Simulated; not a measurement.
# Rh2Pt2O4, r2SCAN with spin-orbit coupling: a self-consistent calculation at fixed positions

Program: an electronic-structure code (development build), plane waves with its own PAW datasets. The cell is a known structure type with other elements put in, at an estimated volume. It was generated, and needn't be a real material.

## Input

Lengths are in Å, energies in eV and positions fractional. Keys for the starting density, mixing and convergence are left out.

```yaml
crystal:
  lattice:
    - [0.0, 0.0, 4.118928]
    - [4.180801, -2.414346, 2.059464]
    - [4.180801, 2.414346, -2.059464]
  atoms:
    - { symbol: Rh, position: [0.0247, 0.75, 0.25] }
    - { symbol: Rh, position: [0.9753, 0.25, 0.75] }
    - { symbol: Pt, position: [0.5, 0.0, 0.5] }
    - { symbol: Pt, position: [0.5, 0.5, 0.0] }
    - { symbol: O, position: [0.0, 0.354, 0.354] }
    - { symbol: O, position: [0.5, 0.146, 0.146] }
    - { symbol: O, position: [0.0, 0.646, 0.646] }
    - { symbol: O, position: [0.5, 0.854, 0.854] }
kpoints:
  mp_grid: { grid: [6, 4, 4], shift: [0.0, 0.0, 0.0] }
magnetization:
  noncollinear: true
  spin_orbit: true
scf:
  occupations: { method: methfessel_paxton, width: 0.2595 }
hamiltonian:
  pseudopotentials: { kind: paw_fr }
  xc: r2scan
basis:
  ecutwfc: 500
```

## Result

- Free energy: -40101.3489 eV per cell, -5012.6686 eV per atom (its zero depends on the PAW datasets)
- Energy extrapolated to zero smearing: -40101.3509 eV per cell
- Valence electrons: 94
- k-points at the start of the run: 34
- Spin: spinor wavefunctions, with every site's spin moment under 0.01 μB

Electrons near each atom are the smooth valence density's integral over a sphere (radii in Å: Rh 1.40, Pt 1.40, O 0.95). The spheres may overlap, only waves up to 11 Å⁻¹ are summed, and the values aren't ionic charges.

| Atom | Electrons |
|---|---|
| Rh 1 | 16.49 |
| Rh 2 | 16.49 |
| Pt 3 | 18.71 |
| Pt 4 | 18.71 |
| O 5 | 6.08 |
| O 6 | 6.08 |
| O 7 | 6.08 |
| O 8 | 6.08 |

Long-wave Fourier components of the smooth valence density, as its integral over the cell times exp(-iG·r), in electrons:

| h k l | d, Å | Re | Im |
|---|---|---|---|
| 0 1 1 | 4.181 | -6.00 | 0.00 |
| 1 0 -1 | 3.695 | -7.81 | 0.00 |
| 1 1 0 | 3.695 | -7.81 | 0.00 |
| 1 0 0 | 3.134 | -0.59 | 0.00 |
| 1 1 -1 | 3.134 | 0.59 | 0.00 |
| 1 0 -2 | 2.507 | -35.6 | 0.00 |
| 1 1 1 | 2.507 | 35.6 | 0.00 |
| 1 2 0 | 2.507 | -35.6 | 0.00 |
| 1 -1 -1 | 2.507 | 35.6 | 0.00 |
| 0 1 -1 | 2.414 | -19.5 | 0.00 |
| 1 2 1 | 2.308 | 15.4 | 0.00 |
| 1 -1 -2 | 2.308 | 15.4 | 0.00 |
| 0 0 2 | 2.091 | -3.77 | 0.00 |
| 0 2 0 | 2.091 | -3.77 | 0.00 |

A later search on this cell and these settings reached a lower state, so the state above isn't the ground state.
